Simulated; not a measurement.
# Na2Pd4Tb4, r2SCAN +U: a self-consistent calculation at fixed positions

Program: an electronic-structure code (development build), plane waves with its own PAW datasets. The cell is a known structure type with other elements put in, then strained and with its atoms displaced. It was generated, and needn't be a real material.

## Input

Lengths are in Å, energies in eV and positions fractional. Keys for the starting density, mixing and convergence are left out.

```yaml
crystal:
  lattice:
    - [8.061838, 0.092361, 0.034532]
    - [0.092361, 7.984172, 0.144028]
    - [0.017233, 0.071876, 3.954571]
  atoms:
    - { symbol: Na, position: [0.987928, 0.004329, 0.04384], spin: 0.0 }
    - { symbol: Na, position: [0.470852, 0.492366, 0.017614], spin: 0.0 }
    - { symbol: Pd, position: [0.371361, 0.897495, 0.016544], spin: 1.0 }
    - { symbol: Pd, position: [0.141401, 0.382605, 0.93969], spin: 1.0 }
    - { symbol: Pd, position: [0.626663, 0.138928, 0.974253], spin: 1.0 }
    - { symbol: Pd, position: [0.862113, 0.6297, 0.968021], spin: 1.0 }
    - { symbol: Tb, position: [0.188845, 0.689997, 0.484385], spin: 6.0 }
    - { symbol: Tb, position: [0.295832, 0.153875, 0.470484], spin: 6.0 }
    - { symbol: Tb, position: [0.855854, 0.337, 0.454899], spin: 6.0 }
    - { symbol: Tb, position: [0.71301, 0.86253, 0.468], spin: 6.0 }
kpoints:
  mp_grid: { grid: [3, 3, 5], shift: [0.5, 0.0, 0.0] }
magnetization:
  spin_polarized: true
scf:
  occupations: { method: fermi_dirac }
hamiltonian:
  pseudopotentials: { kind: paw }
  xc: r2scan
  hubbard:
    projectors: all-electron-ortho-atomic
    sites: [{ species: Tb, l: f, u_eff: 6.73 }]
basis:
  ecutwfc: 500
```

## Result

- Free energy: -70751.7399 eV per cell, -7075.1740 eV per atom (its zero depends on the PAW datasets)
- Energy extrapolated to zero smearing: -70751.6416 eV per cell
- Valence electrons: 166
- k-points at the start of the run: 23
- Spin: collinear
- Total spin moment of the cell: about 25.4 μB

Electrons near each atom are the smooth valence density's integral over a sphere (radii in Å: Na 1.40, Pd 1.40, Tb 1.40). The spheres may overlap, only waves up to 11 Å⁻¹ are summed, and the values aren't ionic charges. The spin moments are the program's own, from other spheres that don't overlap.

| Atom | Electrons | Spin moment, μB |
|---|---|---|
| Na 1 | 8.44 | 0.04 |
| Na 2 | 8.35 | 0.01 |
| Pd 3 | 17.32 | -0.06 |
| Pd 4 | 17.33 | -0.06 |
| Pd 5 | 17.26 | -0.06 |
| Pd 6 | 17.27 | -0.06 |
| Tb 7 | 16.57 | 6.14 |
| Tb 8 | 16.63 | 6.12 |
| Tb 9 | 16.56 | 6.15 |
| Tb 10 | 16.58 | 6.15 |

Long-wave Fourier components of the smooth valence density, as its integral over the cell times exp(-iG·r), in electrons:

| h k l | d, Å | Re | Im |
|---|---|---|---|
| 1 0 0 | 8.060 | 6.55 | -3.47 |
| 0 1 0 | 7.979 | 6.03 | -2.30 |
| 1 1 0 | 5.736 | -28.3 | 2.23 |
| 1 -1 0 | 5.607 | -25.2 | 0.37 |
| 2 0 0 | 4.030 | -29.2 | 8.95 |
| 0 2 0 | 3.989 | -6.73 | 3.43 |
| 0 0 1 | 3.953 | 15.3 | -4.44 |
| 2 1 0 | 3.631 | -12.5 | -8.05 |
| 1 2 0 | 3.608 | -8.15 | 3.15 |
| 0 1 1 | 3.594 | -1.69 | -8.99 |
| 2 -1 0 | 3.565 | 1.42 | 4.47 |
| 1 0 1 | 3.560 | -6.96 | 3.09 |
| 1 -2 0 | 3.543 | -3.88 | -3.42 |
| 1 0 -1 | 3.538 | -9.25 | -0.28 |

This state isn't known to be the ground state. An open f shell has many self-consistent states, and a run often ends in a higher one.
